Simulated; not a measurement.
# O4Eu4Cl4, PBE: a self-consistent calculation at fixed positions

Program: an electronic-structure code (development build), plane waves with its own PAW datasets. The cell is strained, with displaced atoms. It was generated, and needn't be a real material.

## Input

Lengths are in Å, energies in eV and positions fractional. Keys for the starting density, mixing and convergence are left out.

```yaml
crystal:
  lattice:
    - [3.910342, -0.011018, -6.742792]
    - [-0.01288, 3.892411, -0.001103]
    - [3.865266, -0.014742, 6.716099]
  atoms:
    - { symbol: O, position: [0.015236, 0.010011, 0.004369] }
    - { symbol: O, position: [0.487627, 0.947799, 0.483157] }
    - { symbol: O, position: [0.25241, 0.518796, 0.252191] }
    - { symbol: O, position: [0.764916, 0.480303, 0.762788] }
    - { symbol: Eu, position: [0.397081, 0.439854, 0.560961] }
    - { symbol: Eu, position: [0.907623, 0.583969, 0.074333] }
    - { symbol: Eu, position: [0.331933, 0.03689, 0.1564] }
    - { symbol: Eu, position: [0.79099, 0.030608, 0.623588] }
    - { symbol: Cl, position: [0.157684, 0.520274, 0.770757] }
    - { symbol: Cl, position: [0.676518, 0.56552, 0.324528] }
    - { symbol: Cl, position: [0.079605, 0.024219, 0.426185] }
    - { symbol: Cl, position: [0.553967, 0.964795, 0.917183] }
kpoints:
  mp_grid: { grid: [3, 5, 3], shift: [0.0, 0.0, 0.5] }
magnetization:
  spin_polarized: false
scf:
  occupations: { method: fermi_dirac }
  lower_state_search: "off"
hamiltonian:
  pseudopotentials: { kind: paw }
  xc: pbe
basis:
  ecutwfc: 420
```

## Result

- Free energy: -41649.5782 eV per cell, -3470.7982 eV per atom (its zero depends on the PAW datasets)
- Energy extrapolated to zero smearing: -41648.1535 eV per cell
- Valence electrons: 120
- k-points at the start of the run: 23
- Spin: not polarised

Electrons near each atom are the smooth valence density's integral over a sphere (radii in Å: O 0.95, Eu 1.40, Cl 1.28). The spheres may overlap, only waves up to 11 Å⁻¹ are summed, and the values aren't ionic charges.

| Atom | Electrons |
|---|---|
| O 1 | 5.73 |
| O 2 | 5.80 |
| O 3 | 5.75 |
| O 4 | 5.73 |
| Eu 5 | 14.97 |
| Eu 6 | 14.99 |
| Eu 7 | 14.94 |
| Eu 8 | 14.99 |
| Cl 9 | 6.23 |
| Cl 10 | 6.30 |
| Cl 11 | 6.29 |
| Cl 12 | 6.26 |

Long-wave Fourier components of the smooth valence density, as the integral over the cell of the density times exp(-iG·r), in electrons:

| h k l | d, Å | Re | Im |
|---|---|---|---|
| 1 0 0 | 6.752 | -2.21 | -1.00 |
| 1 0 -1 | 6.729 | 36.0 | -0.42 |
| 0 0 1 | 6.713 | -4.55 | -2.84 |
| 2 0 -1 | 3.897 | 1.87 | 3.26 |
| 0 1 0 | 3.892 | 1.92 | 0.74 |
| 1 0 1 | 3.888 | 0.75 | 0.23 |
| 1 0 -2 | 3.874 | 0.34 | 4.74 |
| 1 -1 0 | 3.380 | 2.70 | -3.87 |
| 2 0 0 | 3.376 | -6.30 | 21.9 |
| 0 1 -1 | 3.376 | -4.58 | 9.26 |
| 1 1 -1 | 3.370 | -3.28 | -24.7 |
| 1 -1 -1 | 3.368 | 4.03 | -21.0 |
| 2 0 -2 | 3.365 | -5.07 | -0.12 |
| 1 1 0 | 3.364 | -8.96 | 5.12 |

This state isn't known to be the ground state. Spin polarisation was switched off, and a magnetic state may lie much lower.
